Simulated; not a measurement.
# C2Li2, revPBE: a self-consistent calculation at fixed positions

Program: an electronic-structure code (development build), plane waves with its own PAW datasets. The cell is strained, with displaced atoms. It was generated, and needn't be a real material.

## Input

Lengths are in Å, energies in eV and positions fractional. Keys for the starting density, mixing and convergence are left out.

```yaml
crystal:
  lattice:
    - [-1.817599, 2.439514, 2.710974]
    - [3.613197, -0.003677, -0.011515]
    - [1.812734, 2.4964, -2.764815]
  atoms:
    - { symbol: C, position: [0.140331, 0.037239, 0.122125] }
    - { symbol: C, position: [0.86966, 0.004152, 0.906153] }
    - { symbol: Li, position: [0.794332, 0.260374, 0.267515] }
    - { symbol: Li, position: [0.20902, 0.662706, 0.740015] }
kpoints:
  mp_grid: { grid: [5, 6, 5], shift: [0.0, 0.5, 0.0] }
magnetization:
  spin_polarized: false
scf:
  occupations: { method: fermi_dirac, width: 0.0704 }
  lower_state_search: "off"
hamiltonian:
  pseudopotentials: { kind: paw }
  xc: revpbe
basis:
  ecutwfc: 420
```

## Result

- Free energy: -913.7953 eV per cell, -228.4488 eV per atom (its zero depends on the PAW datasets)
- Energy extrapolated to zero smearing: -913.7953 eV per cell
- Valence electrons: 14
- k-points at the start of the run: 75
- Spin: not polarised

Electrons near each atom are the smooth valence density's integral over a sphere (radii in Å: C 1.06, Li 1.40). The spheres may overlap, only waves up to 11 Å⁻¹ are summed, and the values aren't ionic charges.

| Atom | Electrons |
|---|---|
| C 1 | 4.39 |
| C 2 | 4.39 |
| Li 3 | 2.90 |
| Li 4 | 3.02 |

Long-wave Fourier components of the smooth valence density, as its integral over the cell times exp(-iG·r), in electrons:

| h k l | d, Å | Re | Im |
|---|---|---|---|
| 0 0 1 | 3.703 | 4.11 | -0.39 |
| 1 0 0 | 3.623 | 4.74 | -0.13 |
| 1 -1 -1 | 3.022 | 5.30 | 0.85 |
| 0 1 0 | 3.005 | 3.75 | -0.95 |
| 1 -1 0 | 2.918 | -0.19 | 1.25 |
| 0 1 1 | 2.912 | -0.14 | -1.44 |
| 1 0 -1 | 2.732 | 0.84 | 0.19 |
| 1 0 1 | 2.467 | 3.29 | -0.12 |
| 1 -1 -2 | 2.011 | 4.84 | -0.05 |
| 0 1 -1 | 2.002 | 4.85 | 0.66 |
| 2 -1 -1 | 1.986 | 4.35 | -0.48 |
| 1 1 0 | 1.975 | 3.79 | 0.34 |
| 0 1 2 | 1.921 | 1.60 | 0.17 |
| 1 -1 1 | 1.920 | 0.47 | -0.02 |

This state isn't known to be the ground state.
